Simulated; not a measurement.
# Y4Ga16Ti8, a composed functional: a self-consistent calculation at fixed positions

Program: an electronic-structure code (development build), plane waves with its own PAW datasets. The cell is strained, with displaced atoms. It was generated, and needn't be a real material.

## Input

Lengths are in Å, energies in eV and positions fractional. Keys for the starting density, mixing and convergence are left out.

```yaml
crystal:
  lattice:
    - [-3.298621, 9.646774, 2.765143]
    - [3.223728, 3.25468, 8.060242]
    - [3.28722, 3.190347, -2.686404]
  atoms:
    - { symbol: "Y", position: [0.976021, 0.988362, 0.040693] }
    - { symbol: "Y", position: [0.514431, 0.484493, 0.999918] }
    - { symbol: "Y", position: [0.491217, 0.0075, 0.503268] }
    - { symbol: "Y", position: [0.994073, 0.489231, 0.516884] }
    - { symbol: Ga, position: [0.015867, 0.114164, 0.399657] }
    - { symbol: Ga, position: [0.495407, 0.683028, 0.457829] }
    - { symbol: Ga, position: [0.492988, 0.170358, 0.956516] }
    - { symbol: Ga, position: [0.010833, 0.652427, 0.935436] }
    - { symbol: Ga, position: [0.792868, 0.355329, 0.838521] }
    - { symbol: Ga, position: [0.306796, 0.820735, 0.842926] }
    - { symbol: Ga, position: [0.301553, 0.34441, 0.367977] }
    - { symbol: Ga, position: [0.819221, 0.854572, 0.373298] }
    - { symbol: Ga, position: [0.006838, 0.315453, 0.082166] }
    - { symbol: Ga, position: [0.478728, 0.836444, 0.085106] }
    - { symbol: Ga, position: [0.510205, 0.358472, 0.549362] }
    - { symbol: Ga, position: [0.017268, 0.853468, 0.52091] }
    - { symbol: Ga, position: [0.17015, 0.154266, 0.63748] }
    - { symbol: Ga, position: [0.686558, 0.653743, 0.671915] }
    - { symbol: Ga, position: [0.666757, 0.154624, 0.147998] }
    - { symbol: Ga, position: [0.201167, 0.666315, 0.140556] }
    - { symbol: Ti, position: [0.243663, 0.114816, 0.11884], spin: 1.0 }
    - { symbol: Ti, position: [0.749656, 0.613106, 0.140197], spin: -1.0 }
    - { symbol: Ti, position: [0.756501, 0.116535, 0.591734], spin: 1.0 }
    - { symbol: Ti, position: [0.263756, 0.628073, 0.594244], spin: -1.0 }
    - { symbol: Ti, position: [0.733431, 0.352745, 0.370159], spin: 1.0 }
    - { symbol: Ti, position: [0.23928, 0.890674, 0.391928], spin: -1.0 }
    - { symbol: Ti, position: [0.255656, 0.380781, 0.858488], spin: 1.0 }
    - { symbol: Ti, position: [0.721144, 0.881516, 0.891808], spin: -1.0 }
kpoints:
  mp_grid: { grid: [2, 2, 4], shift: [0.0, 0.0, 0.5] }
magnetization:
  spin_polarized: true
scf:
  occupations: { method: fermi_dirac, width: 0.0778 }
hamiltonian:
  pseudopotentials: { kind: paw }
  xc: { exchange: r2scan, correlation: pbesol }
basis:
  ecutwfc: 500
```

## Result

- Free energy: -96265.0479 eV per cell, -3438.0374 eV per atom (its zero depends on the PAW datasets)
- Energy extrapolated to zero smearing: -96264.8975 eV per cell
- Valence electrons: 348
- k-points at the start of the run: 8
- Spin: collinear

Electrons near each atom are the smooth valence density's integral over a sphere (radii in Å: Y 1.40, Ga 1.40, Ti 1.40). The spheres may overlap, only waves up to 11 Å⁻¹ are summed, and the values aren't ionic charges. The spin moments are the program's own, from other spheres that don't overlap.

| Atom | Electrons | Spin moment, μB |
|---|---|---|
| Y 1 | 9.12 | 0.00 |
| Y 2 | 9.14 | 0.00 |
| Y 3 | 8.97 | -0.01 |
| Y 4 | 8.96 | -0.01 |
| Ga 5 | 12.81 | -0.01 |
| Ga 6 | 12.58 | 0.00 |
| Ga 7 | 12.58 | 0.00 |
| Ga 8 | 12.32 | 0.01 |
| Ga 9 | 12.38 | 0.00 |
| Ga 10 | 12.54 | 0.00 |
| Ga 11 | 12.38 | -0.01 |
| Ga 12 | 12.43 | 0.00 |
| Ga 13 | 12.46 | 0.00 |
| Ga 14 | 12.54 | 0.01 |
| Ga 15 | 12.61 | -0.01 |
| Ga 16 | 12.59 | 0.00 |
| Ga 17 | 12.44 | 0.00 |
| Ga 18 | 12.40 | 0.01 |
| Ga 19 | 12.60 | 0.00 |
| Ga 20 | 12.52 | 0.00 |
| Ti 21 | 11.11 | 0.20 |
| Ti 22 | 10.92 | -0.59 |
| Ti 23 | 11.19 | 0.44 |
| Ti 24 | 11.16 | 0.06 |
| Ti 25 | 11.18 | 0.24 |
| Ti 26 | 11.47 | -0.11 |
| Ti 27 | 10.98 | 0.36 |
| Ti 28 | 10.95 | -0.68 |

Long-wave Fourier components of the smooth valence density, as its integral over the cell times exp(-iG·r), in electrons:

| h k l | d, Å | Re | Im |
|---|---|---|---|
| 1 0 0 | 9.175 | -4.09 | -4.38 |
| 1 1 0 | 8.289 | 14.8 | -2.30 |
| 0 1 0 | 8.259 | 5.77 | 0.53 |
| 0 0 1 | 5.135 | -6.98 | -9.23 |
| 2 1 0 | 5.116 | -2.15 | -2.36 |
| 1 -1 0 | 5.095 | 2.51 | -1.96 |
| 1 0 1 | 5.064 | -4.75 | -3.70 |
| 1 2 0 | 4.635 | 7.74 | 3.51 |
| 0 1 -1 | 4.634 | -1.17 | 11.8 |
| 2 0 0 | 4.587 | -19.8 | -11.0 |
| 1 1 1 | 4.580 | -29.1 | -5.00 |
| 1 1 -1 | 4.178 | -20.8 | 5.85 |
| 2 2 0 | 4.145 | -31.4 | 2.81 |
| 0 1 1 | 4.131 | -9.14 | -14.8 |

This state isn't known to be the ground state.
